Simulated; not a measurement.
# BaO, a composed functional: a self-consistent calculation at fixed positions

Program: an electronic-structure code (development build), plane waves with its own PAW datasets. The system is an isolated atom, molecule or cluster in a periodic box.

## Input

Lengths are in Å, energies in eV and positions fractional. Keys for the starting density, mixing and convergence are left out.

```yaml
crystal:
  lattice:
    - [12.236142, 0.0, 0.0]
    - [0.0, 11.750427, 0.0]
    - [0.0, 0.0, 10.957845]
  atoms:
    - { symbol: Ba, position: [0.727038, 0.190105, 0.065826] }
    - { symbol: O, position: [0.912227, 0.309906, 0.259118] }
kpoints:
  mp_grid: { grid: [1, 1, 1], shift: [0.0, 0.0, 0.0] }
magnetization:
  spin_polarized: false
scf:
  occupations: { method: gaussian, width: 0.0187 }
  lower_state_search: "off"
hamiltonian:
  pseudopotentials: { kind: paw }
  xc:
    exchange: { pbe: { weight: 1.0, kappa: 0.644, mu: 0.2632 } }
    correlation: pbesol
basis:
  ecutwfc: 420
```

## Result

- Free energy: -6561.2922 eV per cell, -3280.6461 eV per atom (its zero depends on the PAW datasets)
- Energy extrapolated to zero smearing: -6561.2841 eV per cell
- Valence electrons: 16
- k-points at the start of the run: 1
- Spin: not polarised

Electrons near each atom are the smooth valence density's integral over a sphere (radii in Å: Ba 1.40, O 0.95). The spheres may overlap, only waves up to 11 Å⁻¹ are summed, and the values aren't ionic charges.

| Atom | Electrons |
|---|---|
| Ba 1 | 7.23 |
| O 2 | 5.23 |

Long-wave Fourier components of the smooth valence density, as its integral over the cell times exp(-iG·r), in electrons:

| h k l | d, Å | Re | Im |
|---|---|---|---|
| 1 0 0 | 12.236 | 4.32 | 11.9 |
| 0 1 0 | 11.750 | 0.77 | -14.0 |
| 0 0 1 | 10.958 | 7.37 | -9.87 |
| 1 1 0 | 8.475 | 7.99 | -2.29 |
| 1 -1 0 | 8.475 | -12.9 | 5.63 |
| 1 0 1 | 8.163 | 5.08 | 1.95 |
| 1 0 -1 | 8.163 | -7.81 | 11.9 |
| 0 1 1 | 8.014 | -6.01 | -5.16 |
| 0 1 -1 | 8.014 | 11.6 | -7.52 |
| 1 1 1 | 6.704 | 1.03 | 0.03 |
| 1 1 -1 | 6.704 | 10.3 | 7.37 |
| 1 -1 1 | 6.704 | -1.95 | 9.11 |
| 1 -1 -1 | 6.704 | -10.6 | -6.42 |
| 2 0 0 | 6.118 | -4.03 | 3.36 |

This state isn't known to be the ground state.
